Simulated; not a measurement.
# Ni2S2Tl, r2SCAN: a self-consistent calculation at fixed positions

Program: an electronic-structure code (development build), plane waves with its own PAW datasets. The cell is strained, with displaced atoms. It was generated, and needn't be a real material.

## Input

Lengths are in Å, energies in eV and positions fractional. Keys for the starting density, mixing and convergence are left out.

```yaml
crystal:
  lattice:
    - [-0.095293, 3.697019, 0.006058]
    - [3.679607, -0.095293, -0.075013]
    - [1.918464, 1.790662, -6.532691]
  atoms:
    - { symbol: Ni, position: [0.751587, 0.224249, 0.505386], spin: 2.0 }
    - { symbol: Ni, position: [0.327181, 0.788592, 0.484532], spin: 2.0 }
    - { symbol: S, position: [0.415521, 0.438773, 0.252016] }
    - { symbol: S, position: [0.629688, 0.579484, 0.707986] }
    - { symbol: Tl, position: [0.962734, 0.930849, 0.01313] }
kpoints:
  mp_grid: { grid: [5, 5, 3], shift: [0.0, 0.5, 0.0] }
magnetization:
  spin_polarized: true
scf:
  occupations: { method: fermi_dirac }
hamiltonian:
  pseudopotentials: { kind: paw }
  xc: r2scan
basis:
  ecutwfc: 500
```

## Result

- Free energy: -24961.6584 eV per cell, -4992.3317 eV per atom (its zero depends on the PAW datasets)
- Energy extrapolated to zero smearing: -24961.6016 eV per cell
- Valence electrons: 61
- k-points at the start of the run: 38
- Spin: collinear
- Total spin moment of the cell: about 2.4 μB

Electrons near each atom are the smooth valence density's integral over a sphere (radii in Å: Ni 1.38, S 1.32, Tl 1.40). The spheres may overlap, only waves up to 11 Å⁻¹ are summed, and the values aren't ionic charges. The spin moments are the program's own, from other spheres that don't overlap.

| Atom | Electrons | Spin moment, μB |
|---|---|---|
| Ni 1 | 17.83 | 0.98 |
| Ni 2 | 17.86 | 0.95 |
| S 3 | 5.46 | 0.16 |
| S 4 | 5.53 | 0.18 |
| Tl 5 | 11.27 | 0.02 |

Long-wave Fourier components of the smooth valence density, as its integral over the cell times exp(-iG·r), in electrons:

| h k l | d, Å | Re | Im |
|---|---|---|---|
| 0 0 1 | 6.494 | -23.8 | -2.12 |
| 0 1 1 | 3.572 | 1.66 | 2.68 |
| 1 0 0 | 3.554 | -4.00 | 4.26 |
| 1 0 1 | 3.551 | 9.53 | 0.20 |
| 0 1 0 | 3.499 | 7.17 | 3.43 |
| 0 0 2 | 3.247 | 29.7 | -0.90 |
| 0 1 2 | 2.858 | 12.8 | 2.70 |
| 1 0 -1 | 2.812 | 17.0 | -1.12 |
| 1 0 2 | 2.808 | 7.84 | 1.43 |
| 0 1 -1 | 2.748 | 0.93 | 3.09 |
| 1 -1 0 | 2.675 | -15.0 | 3.73 |
| 1 1 1 | 2.540 | -14.6 | 8.74 |
| 1 -1 -1 | 2.500 | 28.1 | -6.19 |
| 1 -1 1 | 2.447 | 29.4 | -5.75 |

This state isn't known to be the ground state.
